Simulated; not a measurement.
# BaSnAg2S4, a composed functional: a self-consistent calculation at fixed positions

Program: an electronic-structure code (development build), plane waves with its own PAW datasets. The cell is disordered. It was generated, and needn't be a real material.

## Input

Lengths are in Å, energies in eV and positions fractional. Keys for the starting density, mixing and convergence are left out.

```yaml
crystal:
  lattice:
    - [5.035927, -0.06864, -0.400038]
    - [1.490073, 6.371013, -1.514312]
    - [0.59174, 0.082168, 6.136777]
  atoms:
    - { symbol: Ba, position: [0.305908, 0.117988, 0.468576] }
    - { symbol: Sn, position: [0.71015, 0.448255, 0.366655] }
    - { symbol: Ag, position: [0.156792, 0.768778, 0.910918] }
    - { symbol: Ag, position: [0.806769, 0.415595, 0.872662] }
    - { symbol: S, position: [0.698596, 0.086408, 0.040754] }
    - { symbol: S, position: [0.905227, 0.806405, 0.327603] }
    - { symbol: S, position: [0.653242, 0.790739, 0.734891] }
    - { symbol: S, position: [0.308688, 0.395265, 0.053616] }
kpoints:
  mp_grid: { grid: [4, 3, 3], shift: [0.5, 0.5, 0.5] }
magnetization:
  spin_polarized: false
scf:
  occupations: { method: fermi_dirac, width: 0.0663 }
  lower_state_search: "off"
hamiltonian:
  pseudopotentials: { kind: paw }
  xc: { exchange: { rpw86: 0.35, pbe: 0.65 }, correlation: vwn5 }
basis:
  ecutwfc: 420
```

## Result

- Free energy: -31150.8964 eV per cell, -3893.8620 eV per atom (its zero depends on the PAW datasets)
- Energy extrapolated to zero smearing: -31150.8546 eV per cell
- Valence electrons: 86
- k-points at the start of the run: 18
- Spin: not polarised

Electrons near each atom are the smooth valence density's integral over a sphere (radii in Å: Ba 1.40, Sn 1.40, Ag 1.40, S 1.32). The spheres may overlap, only waves up to 11 Å⁻¹ are summed, and the values aren't ionic charges.

| Atom | Electrons |
|---|---|
| Ba 1 | 7.35 |
| Sn 2 | 12.13 |
| Ag 3 | 17.92 |
| Ag 4 | 17.96 |
| S 5 | 5.21 |
| S 6 | 5.20 |
| S 7 | 5.25 |
| S 8 | 5.23 |

Long-wave Fourier components of the smooth valence density, as the integral over the cell of the density times exp(-iG·r), in electrons:

| h k l | d, Å | Re | Im |
|---|---|---|---|
| 0 1 0 | 6.410 | -15.3 | 3.50 |
| 0 0 1 | 6.041 | 17.8 | 8.56 |
| 0 1 -1 | 4.913 | 2.04 | 9.34 |
| 1 0 0 | 4.912 | 7.79 | 12.7 |
| 1 1 0 | 4.430 | 12.0 | -9.11 |
| 0 1 1 | 4.015 | -12.7 | 4.52 |
| 1 0 1 | 3.933 | 11.5 | 2.20 |
| 1 1 -1 | 3.720 | 6.98 | 4.86 |
| 1 0 -1 | 3.700 | 8.62 | -9.75 |
| 1 -1 0 | 3.522 | -15.4 | -26.6 |
| 1 1 1 | 3.441 | 19.3 | 10.5 |
| 1 -1 1 | 3.270 | -17.3 | -13.0 |
| 0 2 0 | 3.205 | -2.08 | 19.7 |
| 0 2 -1 | 3.099 | -1.78 | 17.9 |

This state isn't known to be the ground state.
